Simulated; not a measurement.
# P4OsPdAl2, PBE: a self-consistent calculation at fixed positions

Program: an electronic-structure code (development build), plane waves with its own PAW datasets. The cell is a crystal's, with a point defect. It was generated, and needn't be a real material.

## Input

Lengths are in Å, energies in eV and positions fractional. Keys for the starting density, mixing and convergence are left out.

```yaml
crystal:
  lattice:
    - [3.225188, 0.019822, -0.001062]
    - [-1.595427, 2.783144, 0.011386]
    - [-0.004547, 0.053678, 13.752044]
  atoms:
    - { symbol: P, position: [0.335533, 0.664025, 0.077928] }
    - { symbol: P, position: [0.661338, 0.33433, 0.573959] }
    - { symbol: P, position: [0.308984, 0.644822, 0.426205] }
    - { symbol: P, position: [0.674592, 0.329212, 0.924232] }
    - { symbol: Os, position: [0.322994, 0.649132, 0.253973] }
    - { symbol: Pd, position: [0.663429, 0.332757, 0.749659] }
    - { symbol: Al, position: [0.988764, 0.992451, 0.000594] }
    - { symbol: Al, position: [0.008185, 0.99365, 0.502092] }
kpoints:
  mp_grid: { grid: [6, 6, 2], shift: [0.0, 0.5, 0.5] }
magnetization:
  spin_polarized: false
scf:
  occupations: { method: fermi_dirac }
  lower_state_search: "off"
hamiltonian:
  pseudopotentials: { kind: paw }
  xc: pbe
basis:
  ecutwfc: 420
```

## Result

- Free energy: -22445.7333 eV per cell, -2805.7167 eV per atom (its zero depends on the PAW datasets)
- Energy extrapolated to zero smearing: -22445.6350 eV per cell
- Valence electrons: 60
- k-points at the start of the run: 36
- Spin: not polarised

Electrons near each atom are the smooth valence density's integral over a sphere (radii in Å: P 1.39, Os 1.40, Pd 1.40, Al 1.40). The spheres may overlap, only waves up to 11 Å⁻¹ are summed, and the values aren't ionic charges.

| Atom | Electrons |
|---|---|
| P 1 | 5.11 |
| P 2 | 5.16 |
| P 3 | 5.20 |
| P 4 | 5.08 |
| Os 5 | 14.45 |
| Pd 6 | 17.11 |
| Al 7 | 3.97 |
| Al 8 | 4.11 |

Long-wave Fourier components of the smooth valence density, as its integral over the cell times exp(-iG·r), in electrons:

| h k l | d, Å | Re | Im |
|---|---|---|---|
| 0 0 1 | 13.752 | -0.51 | 2.04 |
| 0 0 2 | 6.876 | -16.6 | 0.49 |
| 0 0 3 | 4.584 | 0.66 | -2.42 |
| 0 0 4 | 3.438 | 21.9 | -0.95 |
| 1 0 0 | 2.808 | -11.3 | 1.80 |
| 0 1 0 | 2.793 | -12.7 | -2.88 |
| 1 -1 0 | 2.778 | -11.3 | -2.16 |
| 1 0 1 | 2.753 | -18.9 | -1.60 |
| 0 0 5 | 2.750 | -1.31 | 2.94 |
| 1 0 -1 | 2.749 | 18.9 | 2.44 |
| 0 1 1 | 2.741 | 18.5 | -0.48 |
| 0 1 -1 | 2.733 | -17.8 | 0.35 |
| 1 -1 -1 | 2.725 | -18.7 | 1.50 |
| 1 -1 1 | 2.721 | 18.8 | -1.46 |

This state isn't known to be the ground state.
